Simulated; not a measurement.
# NdTl, r2SCAN: a self-consistent calculation at fixed positions

Program: an electronic-structure code (development build), plane waves with its own PAW datasets. The cell is a known structure type with other elements put in, at an estimated volume. It was generated, and needn't be a real material.

## Input

Lengths are in Å, energies in eV and positions fractional. Keys for the starting density, mixing and convergence are left out.

```yaml
crystal:
  lattice:
    - [3.996355, 0.0, 0.0]
    - [0.0, 3.996355, 0.0]
    - [0.0, 0.0, 3.996355]
  atoms:
    - { symbol: Nd, position: [0.0, 0.0, 0.0] }
    - { symbol: Tl, position: [0.5, 0.5, 0.5] }
kpoints:
  mp_grid: { grid: [5, 5, 5], shift: [0.0, 0.0, 0.0] }
magnetization:
  spin_polarized: false
scf:
  occupations: { method: cold, width: 0.2484 }
hamiltonian:
  pseudopotentials: { kind: paw }
  xc: r2scan
basis:
  ecutwfc: 500
```

## Result

- Free energy: -18801.6815 eV per cell, -9400.8407 eV per atom (its zero depends on the PAW datasets)
- Energy extrapolated to zero smearing: -18801.6223 eV per cell
- Valence electrons: 27
- k-points at the start of the run: 63 (the crystal's symmetry wasn't imposed)
- Spin: not polarised

Electrons near each atom are the smooth valence density's integral over a sphere (radii in Å: Nd 1.40, Tl 1.40). The spheres may overlap, only waves up to 11 Å⁻¹ are summed, and the values aren't ionic charges.

| Atom | Electrons |
|---|---|
| Nd 1 | 11.45 |
| Tl 2 | 11.36 |

Long-wave Fourier components of the smooth valence density, as its integral over the cell times exp(-iG·r), in electrons:

| h k l | d, Å | Re | Im |
|---|---|---|---|
| 0 0 1 | 3.996 | -0.27 | 0.00 |
| 0 1 0 | 3.996 | -0.27 | 0.00 |
| 1 0 0 | 3.996 | -0.27 | 0.00 |
| 0 1 1 | 2.826 | 12.5 | 0.00 |
| 0 1 -1 | 2.826 | 12.5 | 0.00 |
| 1 0 1 | 2.826 | 12.5 | 0.00 |
| 1 0 -1 | 2.826 | 12.5 | 0.00 |
| 1 1 0 | 2.826 | 12.5 | 0.00 |
| 1 -1 0 | 2.826 | 12.5 | 0.00 |
| 1 1 1 | 2.307 | -0.30 | 0.00 |
| 1 1 -1 | 2.307 | -0.30 | 0.00 |
| 1 -1 1 | 2.307 | -0.30 | 0.00 |
| 1 -1 -1 | 2.307 | -0.27 | 0.00 |
| 0 0 2 | 1.998 | 6.99 | 0.00 |

This state isn't known to be the ground state.
